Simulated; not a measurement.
# I2Bi2S2, a composed functional: a self-consistent calculation at fixed positions

Program: an electronic-structure code (development build), plane waves with its own PAW datasets. The cell is a known structure type with other elements put in, then strained and with its atoms displaced. It was generated, and needn't be a real material.

## Input

Lengths are in Å, energies in eV and positions fractional. Keys for the starting density, mixing and convergence are left out.

```yaml
crystal:
  lattice:
    - [4.215036, 0.01573, -0.041255]
    - [0.01573, 4.332182, -0.003392]
    - [-0.094667, -0.007783, 10.046897]
  atoms:
    - { symbol: I, position: [0.279245, 0.296792, 0.623938] }
    - { symbol: I, position: [0.776907, 0.727589, 0.390814] }
    - { symbol: Bi, position: [0.249567, 0.274556, 0.20755] }
    - { symbol: Bi, position: [0.715458, 0.718845, 0.794079] }
    - { symbol: S, position: [0.808635, 0.279759, 0.017616] }
    - { symbol: S, position: [0.277658, 0.696505, 0.972227] }
kpoints:
  mp_grid: { grid: [4, 4, 2], shift: [0.0, 0.5, 0.5] }
magnetization:
  spin_polarized: false
scf:
  occupations: { method: gaussian, width: 0.1186 }
  lower_state_search: "off"
hamiltonian:
  pseudopotentials: { kind: paw }
  xc: { exchange: { slater: 0.83, rpw86: 0.17 }, correlation: pbe }
basis:
  ecutwfc: 420
```

## Result

- Free energy: -40553.0627 eV per cell, -6758.8438 eV per atom (its zero depends on the PAW datasets)
- Energy extrapolated to zero smearing: -40553.0619 eV per cell
- Valence electrons: 76
- k-points at the start of the run: 16
- Spin: not polarised

Electrons near each atom are the smooth valence density's integral over a sphere (radii in Å: I 1.40, Bi 1.40, S 1.32). The spheres may overlap, only waves up to 11 Å⁻¹ are summed, and the values aren't ionic charges.

| Atom | Electrons |
|---|---|
| I 1 | 15.00 |
| I 2 | 14.97 |
| Bi 3 | 12.55 |
| Bi 4 | 12.61 |
| S 5 | 5.08 |
| S 6 | 5.11 |

Long-wave Fourier components of the smooth valence density, as its integral over the cell times exp(-iG·r), in electrons:

| h k l | d, Å | Re | Im |
|---|---|---|---|
| 0 0 1 | 10.046 | -5.37 | 1.42 |
| 0 0 2 | 5.023 | -8.03 | 0.49 |
| 0 1 0 | 4.332 | -11.3 | 0.21 |
| 1 0 0 | 4.214 | -1.67 | -0.40 |
| 0 1 -1 | 3.980 | 4.94 | 0.80 |
| 0 1 1 | 3.976 | -2.74 | -3.08 |
| 1 0 -1 | 3.913 | 1.67 | 4.28 |
| 1 0 1 | 3.860 | -1.42 | -6.02 |
| 0 0 3 | 3.349 | 5.68 | -1.10 |
| 0 1 -2 | 3.283 | 32.0 | 0.67 |
| 0 1 2 | 3.278 | -30.4 | 3.13 |
| 1 0 -2 | 3.259 | 30.4 | -0.21 |
| 1 0 2 | 3.198 | -25.2 | 4.45 |
| 1 1 0 | 3.032 | -29.5 | 2.06 |

This state isn't known to be the ground state.
